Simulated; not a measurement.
# Cs2Pr2Hg2Se6, r2SCAN: a self-consistent calculation at fixed positions

Program: an electronic-structure code (development build), plane waves with its own PAW datasets. The cell is a known structure type with other elements put in, then strained and with its atoms displaced. It was generated, and needn't be a real material.

## Input

Lengths are in Å, energies in eV and positions fractional. Keys for the starting density, mixing and convergence are left out.

```yaml
crystal:
  lattice:
    - [4.160773, -0.017321, -0.027384]
    - [2.112541, -8.372038, -0.015122]
    - [0.07117, -0.002002, -11.536835]
  atoms:
    - { symbol: Cs, position: [0.742585, 0.512649, 0.759494] }
    - { symbol: Cs, position: [0.273739, 0.463606, 0.262946] }
    - { symbol: Pr, position: [0.996265, 0.983268, 0.00436] }
    - { symbol: Pr, position: [0.009204, 0.004462, 0.510945] }
    - { symbol: Hg, position: [0.515541, 0.076831, 0.740405] }
    - { symbol: Hg, position: [0.539109, 0.917876, 0.245603] }
    - { symbol: Se, position: [0.355614, 0.241792, 0.954714] }
    - { symbol: Se, position: [0.662526, 0.756664, 0.461695] }
    - { symbol: Se, position: [0.636444, 0.757994, 0.046262] }
    - { symbol: Se, position: [0.372504, 0.269096, 0.546436] }
    - { symbol: Se, position: [0.072905, 0.87633, 0.736796] }
    - { symbol: Se, position: [0.899956, 0.138566, 0.248965] }
kpoints:
  mp_grid: { grid: [5, 2, 2], shift: [0.0, 0.0, 0.0] }
magnetization:
  spin_polarized: false
scf:
  occupations: { method: cold, width: 0.1691 }
hamiltonian:
  pseudopotentials: { kind: paw }
  xc: r2scan
basis:
  ecutwfc: 500
```

## Result

- Free energy: -85806.9017 eV per cell, -7150.5751 eV per atom (its zero depends on the PAW datasets)
- Energy extrapolated to zero smearing: -85806.8467 eV per cell
- Valence electrons: 180
- k-points at the start of the run: 12
- Spin: not polarised

Electrons near each atom are the smooth valence density's integral over a sphere (radii in Å: Cs 1.40, Pr 1.40, Hg 1.40, Se 1.40). The spheres may overlap, only waves up to 11 Å⁻¹ are summed, and the values aren't ionic charges.

| Atom | Electrons |
|---|---|
| Cs 1 | 6.69 |
| Cs 2 | 6.68 |
| Pr 3 | 10.36 |
| Pr 4 | 10.35 |
| Hg 5 | 18.60 |
| Hg 6 | 18.56 |
| Se 7 | 14.98 |
| Se 8 | 14.99 |
| Se 9 | 15.11 |
| Se 10 | 14.98 |
| Se 11 | 15.13 |
| Se 12 | 15.02 |

Long-wave Fourier components of the smooth valence density, as the integral over the cell of the density times exp(-iG·r), in electrons:

| h k l | d, Å | Re | Im |
|---|---|---|---|
| 0 0 1 | 11.536 | -2.16 | 1.10 |
| 0 1 0 | 8.363 | 61.3 | -0.65 |
| 0 1 1 | 6.772 | 11.0 | 1.83 |
| 0 1 -1 | 6.770 | -8.40 | 0.17 |
| 0 0 2 | 5.768 | -6.97 | -7.12 |
| 0 1 2 | 4.749 | -16.0 | -3.66 |
| 0 1 -2 | 4.748 | -20.4 | 8.93 |
| 0 2 0 | 4.182 | -11.9 | 7.49 |
| 1 1 0 | 4.045 | -27.7 | 8.77 |
| 1 0 0 | 4.030 | -25.3 | 8.15 |
| 0 2 1 | 3.932 | 2.16 | 1.30 |
| 0 2 -1 | 3.931 | -3.44 | -5.65 |
| 0 0 3 | 3.845 | 3.59 | 2.66 |
| 1 1 1 | 3.832 | -20.2 | -1.50 |

This state isn't known to be the ground state. Spin polarisation was switched off, and a magnetic state may lie much lower.
